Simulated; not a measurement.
# Fe6Ga6ScNi, PBE +U: a self-consistent calculation at fixed positions

Program: an electronic-structure code (development build), plane waves with its own PAW datasets. The cell is a crystal's, with a point defect. It was generated, and needn't be a real material.

## Input

Lengths are in Å, energies in eV and positions fractional. Keys for the starting density, mixing and convergence are left out.

```yaml
crystal:
  lattice:
    - [0.032791, -0.078606, 5.160771]
    - [4.465723, -4.546073, 2.675563]
    - [4.482499, 4.594592, -2.620371]
  atoms:
    - { symbol: Fe, position: [0.540481, 0.756978, 0.743083] }
    - { symbol: Fe, position: [0.522614, 0.227393, 0.246142] }
    - { symbol: Ga, position: [0.366518, 0.134474, 0.836118] }
    - { symbol: Ga, position: [0.675512, 0.799283, 0.146265] }
    - { symbol: Ga, position: [0.94111, 0.328385, 0.306925] }
    - { symbol: Ga, position: [0.97746, 0.680197, 0.63956] }
    - { symbol: Sc, position: [0.012229, 0.983662, 0.999471] }
    - { symbol: Ga, position: [0.362465, 0.641233, 0.351886] }
    - { symbol: Ga, position: [0.658064, 0.360643, 0.674155] }
    - { symbol: Fe, position: [0.495102, 0.985687, 0.492153] }
    - { symbol: Fe, position: [0.990313, 0.977689, 0.495536] }
    - { symbol: Fe, position: [0.502176, 0.504553, 0.01153] }
    - { symbol: Fe, position: [0.989555, 0.517652, 0.996326] }
    - { symbol: Ni, position: [0.242501, 0.364287, 0.665815] }
kpoints:
  mp_grid: { grid: [4, 3, 3], shift: [0.0, 0.5, 0.0] }
magnetization:
  spin_polarized: false
scf:
  occupations: { method: gaussian, width: 0.024 }
  lower_state_search: "off"
hamiltonian:
  pseudopotentials: { kind: paw }
  xc: pbe
  hubbard:
    projectors: all-electron-ortho-atomic
    sites: [{ species: Ni, l: d, u_eff: 3.24 }]
basis:
  ecutwfc: 420
```

## Result

- Free energy: -57551.5026 eV per cell, -4110.8216 eV per atom (its zero depends on the PAW datasets)
- Energy extrapolated to zero smearing: -57551.4976 eV per cell
- Valence electrons: 203
- k-points at the start of the run: 19
- Spin: not polarised

Electrons near each atom are the smooth valence density's integral over a sphere (radii in Å: Fe 1.40, Ga 1.40, Sc 1.40, Ni 1.38). The spheres may overlap, only waves up to 11 Å⁻¹ are summed, and the values aren't ionic charges.

| Atom | Electrons |
|---|---|
| Fe 1 | 15.88 |
| Fe 2 | 15.56 |
| Ga 3 | 12.87 |
| Ga 4 | 12.19 |
| Ga 5 | 12.17 |
| Ga 6 | 12.51 |
| Sc 7 | 9.37 |
| Ga 8 | 12.02 |
| Ga 9 | 12.28 |
| Fe 10 | 15.66 |
| Fe 11 | 15.61 |
| Fe 12 | 15.76 |
| Fe 13 | 15.66 |
| Ni 14 | 18.77 |

Eigenvalues of the Hubbard occupation matrices (for one spin):

- Ni 14 3d: 0.89 0.89 0.91 0.92 0.94

Long-wave Fourier components of the smooth valence density, as its integral over the cell times exp(-iG·r), in electrons:

| h k l | d, Å | Re | Im |
|---|---|---|---|
| 0 0 1 | 6.402 | -10.2 | 12.5 |
| 0 1 0 | 6.330 | -13.2 | -3.33 |
| 1 1 -1 | 4.542 | -4.98 | 11.8 |
| 0 1 -1 | 4.529 | -19.1 | 9.24 |
| 1 1 0 | 4.494 | -15.6 | 6.94 |
| 0 1 1 | 4.474 | -27.0 | -3.87 |
| 1 0 -1 | 4.445 | -16.7 | 8.62 |
| 1 0 0 | 4.426 | -22.0 | -1.68 |
| 1 2 -1 | 3.224 | -5.02 | -13.6 |
| 1 1 -2 | 3.224 | -2.97 | -10.6 |
| 0 0 2 | 3.201 | -0.61 | -15.8 |
| 1 2 0 | 3.196 | 10.0 | -2.27 |
| 1 0 -2 | 3.178 | 15.3 | 2.52 |
| 1 1 1 | 3.172 | -3.89 | -23.1 |

This state isn't known to be the ground state.
